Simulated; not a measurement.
# BCrF6Cs2, PBE +U: a self-consistent calculation at fixed positions

Program: an electronic-structure code (development build), plane waves with its own PAW datasets. The cell is a known structure type with other elements put in, then strained and with its atoms displaced. It was generated, and needn't be a real material.

## Input

Lengths are in Å, energies in eV and positions fractional. Keys for the starting density, mixing and convergence are left out.

```yaml
crystal:
  lattice:
    - [-0.071932, 4.273258, 4.264291]
    - [4.151397, -0.06536, 4.257719]
    - [4.088001, 4.20329, -0.001964]
  atoms:
    - { symbol: B, position: [0.504697, 0.501023, 0.513646] }
    - { symbol: Cr, position: [0.001177, 0.99925, 0.998799] }
    - { symbol: F, position: [0.77408, 0.221183, 0.211709] }
    - { symbol: F, position: [0.201028, 0.793966, 0.205374] }
    - { symbol: F, position: [0.229587, 0.770499, 0.781455] }
    - { symbol: F, position: [0.790434, 0.215948, 0.777905] }
    - { symbol: F, position: [0.21332, 0.217662, 0.781259] }
    - { symbol: F, position: [0.797683, 0.767101, 0.211718] }
    - { symbol: Cs, position: [0.268002, 0.234151, 0.253117] }
    - { symbol: Cs, position: [0.756951, 0.75117, 0.742202] }
kpoints:
  mp_grid: { grid: [4, 4, 4], shift: [0.5, 0.0, 0.0] }
magnetization:
  spin_polarized: true
scf:
  occupations: { method: fermi_dirac }
hamiltonian:
  pseudopotentials: { kind: paw }
  xc: pbe
  hubbard:
    projectors: all-electron-ortho-atomic
    sites: [{ species: Cr, l: d, u_eff: 2.46 }]
    double_counting: amf
basis:
  ecutwfc: 420
```

## Result

- Free energy: -19728.7703 eV per cell, -1972.8770 eV per atom (its zero depends on the PAW datasets)
- Energy extrapolated to zero smearing: -19728.7697 eV per cell
- Valence electrons: 77
- k-points at the start of the run: 32
- Spin: collinear
- Total spin moment of the cell: about 3.0 μB

Electrons near each atom are the smooth valence density's integral over a sphere (radii in Å: B 1.15, Cr 1.40, F 0.96, Cs 1.40). The spheres may overlap, only waves up to 11 Å⁻¹ are summed, and the values aren't ionic charges. The spin moments are the program's own, from other spheres that don't overlap.

| Atom | Electrons | Spin moment, μB |
|---|---|---|
| B 1 | 1.78 | 0.01 |
| Cr 2 | 15.55 | 2.07 |
| F 3 | 6.76 | 0.04 |
| F 4 | 6.79 | 0.06 |
| F 5 | 6.74 | 0.03 |
| F 6 | 6.75 | 0.04 |
| F 7 | 6.75 | 0.04 |
| F 8 | 6.74 | 0.03 |
| Cs 9 | 6.75 | 0.00 |
| Cs 10 | 6.75 | 0.00 |

Eigenvalues of the Hubbard occupation matrices (spin up; spin down):

- Cr 2 3d: 0.24 0.25 0.97 0.97 0.98; 0.12 0.13 0.13 0.24 0.25

Long-wave Fourier components of the smooth valence density, as its integral over the cell times exp(-iG·r), in electrons:

| h k l | d, Å | Re | Im |
|---|---|---|---|
| 1 0 0 | 4.940 | 18.0 | -0.03 |
| 0 1 0 | 4.930 | 17.4 | 0.13 |
| 0 0 1 | 4.831 | 17.7 | 0.49 |
| 1 1 1 | 4.828 | 18.7 | 0.61 |
| 1 0 1 | 4.269 | 16.7 | -0.44 |
| 1 1 0 | 4.262 | 16.2 | 0.21 |
| 0 1 1 | 4.154 | 16.0 | -0.02 |
| 1 -1 0 | 3.026 | 7.24 | -1.95 |
| 2 1 1 | 3.018 | 8.07 | -1.19 |
| 0 1 -1 | 3.015 | 7.31 | 0.84 |
| 1 0 -1 | 2.978 | 7.13 | -0.03 |
| 1 2 1 | 2.972 | 6.72 | -1.16 |
| 1 1 2 | 2.931 | 7.38 | -0.99 |
| 2 0 1 | 2.592 | 4.59 | -0.93 |

This state isn't known to be the ground state.
